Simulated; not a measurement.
# Rh4Sn2, a composed functional: a self-consistent calculation at fixed positions

Program: an electronic-structure code (development build), plane waves with its own PAW datasets. The cell is a known structure type with other elements put in, at an estimated volume. It was generated, and needn't be a real material.

## Input

Lengths are in Å, energies in eV and positions fractional. Keys for the starting density, mixing and convergence are left out.

```yaml
crystal:
  lattice:
    - [0.0, 3.651327, 3.651327]
    - [3.651327, 0.0, 3.651327]
    - [3.651327, 3.651327, 0.0]
  atoms:
    - { symbol: Rh, position: [0.625, 0.625, 0.625] }
    - { symbol: Rh, position: [0.125, 0.625, 0.625] }
    - { symbol: Rh, position: [0.625, 0.625, 0.125] }
    - { symbol: Rh, position: [0.625, 0.125, 0.625] }
    - { symbol: Sn, position: [0.0, 0.0, 0.0] }
    - { symbol: Sn, position: [0.25, 0.25, 0.25] }
kpoints:
  mp_grid: { grid: [3, 3, 3], shift: [0, 0, 0] }
magnetization:
  spin_polarized: false
scf:
  occupations: { method: gaussian, width: 0.0456 }
hamiltonian:
  pseudopotentials: { kind: paw }
  xc:
    exchange: pbe
    correlation: pbe
    exx: { coeff: 0.306, omega: 0.221 }
basis:
  ecutwfc: 420
```

## Result

The hybrid ran on the mesh above. Its free energy and density were then corrected to a 4×4×4 mesh, by adding the change that a PBE run showed between the two meshes.

- Free energy: -37678.8431 eV per cell, -6279.8072 eV per atom (its zero depends on the PAW datasets)
- Valence electrons: 96
- k-points at the start of the run: 4
- Spin: not polarised

Electrons near each atom are the smooth valence density's integral over a sphere (radii in Å: Rh 1.40, Sn 1.40). The spheres may overlap, only waves up to 11 Å⁻¹ are summed, and the values aren't ionic charges.

| Atom | Electrons |
|---|---|
| Rh 1 | 16.54 |
| Rh 2 | 16.54 |
| Rh 3 | 16.54 |
| Rh 4 | 16.54 |
| Sn 5 | 12.18 |
| Sn 6 | 12.18 |

Long-wave Fourier components of the smooth valence density, as the integral over the cell of the density times exp(-iG·r), in electrons:

| h k l | d, Å | Re | Im |
|---|---|---|---|
| 0 0 1 | 4.216 | -8.59 | 8.59 |
| 0 1 0 | 4.216 | -8.59 | 8.59 |
| 1 0 0 | 4.216 | -8.59 | 8.59 |
| 1 1 1 | 4.216 | -8.59 | -8.59 |
| 0 1 -1 | 2.582 | 14.0 | 0.00 |
| 1 0 -1 | 2.582 | 14.0 | 0.00 |
| 1 1 2 | 2.582 | 14.0 | 0.00 |
| 1 2 1 | 2.582 | 14.0 | 0.00 |
| 1 -1 0 | 2.582 | 14.0 | 0.00 |
| 2 1 1 | 2.582 | 14.0 | 0.00 |
| 0 1 2 | 2.202 | 16.8 | 16.8 |
| 0 2 1 | 2.202 | 16.8 | 16.8 |
| 1 0 2 | 2.202 | 16.8 | 16.8 |
| 1 1 -1 | 2.202 | 16.8 | -16.8 |

This state isn't known to be the ground state.
